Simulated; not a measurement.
# ReScSr2O6, PBE +U with spin-orbit coupling: a self-consistent calculation at fixed positions

Program: an electronic-structure code (development build), plane waves with its own PAW datasets. The cell is a known structure type with other elements put in, at an estimated volume. It was generated, and needn't be a real material.

## Input

Lengths are in Å, energies in eV and positions fractional. Keys for the starting density, mixing and convergence are left out.

```yaml
crystal:
  lattice:
    - [0.0, 4.08552474, 4.08552474]
    - [4.08552474, 0.0, 4.08552474]
    - [4.08552474, 4.08552474, 0.0]
  atoms:
    - { symbol: Re, position: [0.0, 0.0, 0.0] }
    - { symbol: Sc, position: [0.5, 0.5, 0.5] }
    - { symbol: Sr, position: [0.25, 0.25, 0.25] }
    - { symbol: Sr, position: [0.75, 0.75, 0.75] }
    - { symbol: O, position: [0.759452596, 0.240547404, 0.240547404] }
    - { symbol: O, position: [0.240547404, 0.759452596, 0.759452596] }
    - { symbol: O, position: [0.240547404, 0.759452596, 0.240547404] }
    - { symbol: O, position: [0.759452596, 0.240547404, 0.759452596] }
    - { symbol: O, position: [0.240547404, 0.240547404, 0.759452596] }
    - { symbol: O, position: [0.759452596, 0.759452596, 0.240547404] }
kpoints:
  mp_grid: { grid: [4, 4, 4], shift: [0.0, 0.0, 0.0] }
magnetization:
  noncollinear: true
  spin_orbit: true
scf:
  occupations: { method: fermi_dirac, width: 0.0854 }
hamiltonian:
  pseudopotentials: { kind: paw_fr }
  xc: pbe
  hubbard:
    projectors: all-electron-ortho-atomic
    sites: [{ species: Re, l: d, u: 2.27, j: 0.83 }]
basis:
  ecutwfc: 420
```

## Result

- Free energy: -23535.2294 eV per cell, -2353.5229 eV per atom (its zero depends on the PAW datasets)
- Energy extrapolated to zero smearing: -23535.1780 eV per cell
- Valence electrons: 82
- k-points at the start of the run: 8
- Spin: spinor wavefunctions, with every site's spin moment under 0.01 μB

Electrons near each atom are the smooth valence density's integral over a sphere (radii in Å: Re 1.40, Sc 1.40, Sr 1.40, O 0.95). The spheres may overlap, only waves up to 11 Å⁻¹ are summed, and the values aren't ionic charges.

| Atom | Electrons |
|---|---|
| Re 1 | 14.37 |
| Sc 2 | 10.03 |
| Sr 3 | 7.97 |
| Sr 4 | 7.97 |
| O 5 | 5.71 |
| O 6 | 5.71 |
| O 7 | 5.71 |
| O 8 | 5.71 |
| O 9 | 5.71 |
| O 10 | 5.71 |

Eigenvalues of the Hubbard occupation matrices (spin and orbital together):

- Re 1 5d: 0.37 0.37 0.39 0.39 0.39 0.39 0.66 0.66 0.66 0.66

Long-wave Fourier components of the smooth valence density, as the integral over the cell of the density times exp(-iG·r), in electrons:

| h k l | d, Å | Re | Im |
|---|---|---|---|
| 0 0 1 | 4.718 | 4.78 | 0.00 |
| 0 1 0 | 4.718 | 4.78 | 0.00 |
| 1 0 0 | 4.718 | 4.78 | 0.00 |
| 1 1 1 | 4.718 | 4.78 | 0.00 |
| 0 1 1 | 4.085 | 16.2 | 0.00 |
| 1 0 1 | 4.085 | 16.2 | 0.00 |
| 1 1 0 | 4.085 | 16.2 | 0.00 |
| 0 1 -1 | 2.889 | 13.9 | 0.00 |
| 1 0 -1 | 2.889 | 13.9 | 0.00 |
| 1 1 2 | 2.889 | 13.9 | 0.00 |
| 1 2 1 | 2.889 | 13.9 | 0.00 |
| 1 -1 0 | 2.889 | 13.9 | 0.00 |
| 2 1 1 | 2.889 | 13.9 | 0.00 |
| 0 1 2 | 2.464 | 0.67 | 0.00 |

A later search on this cell and these settings reached a state 33 meV per atom lower, so the state above isn't the ground state.
